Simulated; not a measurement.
# F6MnRb2Na, PBE: a self-consistent calculation at fixed positions

Program: an electronic-structure code (development build), plane waves with its own PAW datasets. The cell matches entry 1532271 of the Crystallography Open Database, at 0.987 times its volume per atom.

## Input

Lengths are in Å, energies in eV and positions fractional. Keys for the starting density, mixing and convergence are left out.

```yaml
crystal:
  lattice:
    - [0.0, 5.889103, 0.0]
    - [5.889103, 0.0, 0.0]
    - [2.944552, 2.944552, -4.311043]
  atoms:
    - { symbol: F, position: [0.231, 0.231, 0.538] }
    - { symbol: F, position: [0.769, 0.769, 0.462] }
    - { symbol: Mn, position: [0.0, 0.0, 0.0] }
    - { symbol: Rb, position: [0.75, 0.25, 0.5] }
    - { symbol: Rb, position: [0.25, 0.75, 0.5] }
    - { symbol: F, position: [0.221, 0.221, 0.0] }
    - { symbol: F, position: [0.221, 0.779, 0.0] }
    - { symbol: F, position: [0.779, 0.779, 0.0] }
    - { symbol: F, position: [0.779, 0.221, 0.0] }
    - { symbol: Na, position: [0.5, 0.5, 0.0] }
kpoints:
  mp_grid: { grid: [4, 4, 4], shift: [0.0, 0.0, 0.0] }
magnetization:
  spin_polarized: false
scf:
  occupations: { method: fermi_dirac }
  lower_state_search: "off"
hamiltonian:
  pseudopotentials: { kind: paw }
  xc: pbe
basis:
  ecutwfc: 420
```

## Result

- Free energy: -16778.9799 eV per cell, -1677.8980 eV per atom (its zero depends on the PAW datasets)
- Energy extrapolated to zero smearing: -16778.7938 eV per cell
- Valence electrons: 84
- k-points at the start of the run: 13
- Spin: not polarised

Electrons near each atom are the smooth valence density's integral over a sphere (radii in Å: F 0.96, Mn 1.40, Rb 1.40, Na 1.40). The spheres may overlap, only waves up to 11 Å⁻¹ are summed, and the values aren't ionic charges.

| Atom | Electrons |
|---|---|
| F 1 | 6.70 |
| F 2 | 6.70 |
| Mn 3 | 15.83 |
| Rb 4 | 7.47 |
| Rb 5 | 7.47 |
| F 6 | 6.74 |
| F 7 | 6.74 |
| F 8 | 6.74 |
| F 9 | 6.74 |
| Na 10 | 8.36 |

Long-wave Fourier components of the smooth valence density, as the integral over the cell of the density times exp(-iG·r), in electrons:

| h k l | d, Å | Re | Im |
|---|---|---|---|
| 1 0 0 | 4.863 | 11.1 | 0.00 |
| 0 1 0 | 4.863 | 11.1 | 0.00 |
| 0 1 1 | 4.863 | 11.1 | 0.00 |
| 1 0 1 | 4.863 | 11.1 | 0.00 |
| 0 0 1 | 4.311 | 20.6 | 0.00 |
| 1 1 1 | 4.164 | 21.1 | 0.00 |
| 1 -1 0 | 4.164 | 21.1 | 0.00 |
| 1 1 0 | 2.995 | 15.2 | 0.00 |
| 1 -1 -1 | 2.995 | 15.2 | 0.00 |
| 1 1 2 | 2.995 | 15.2 | 0.00 |
| 1 -1 1 | 2.995 | 15.2 | 0.00 |
| 0 2 1 | 2.945 | 15.4 | 0.00 |
| 2 0 1 | 2.945 | 15.4 | 0.00 |
| 1 0 -1 | 2.583 | 3.19 | 0.00 |

This state isn't known to be the ground state. Spin polarisation was switched off, and a magnetic state may lie much lower.
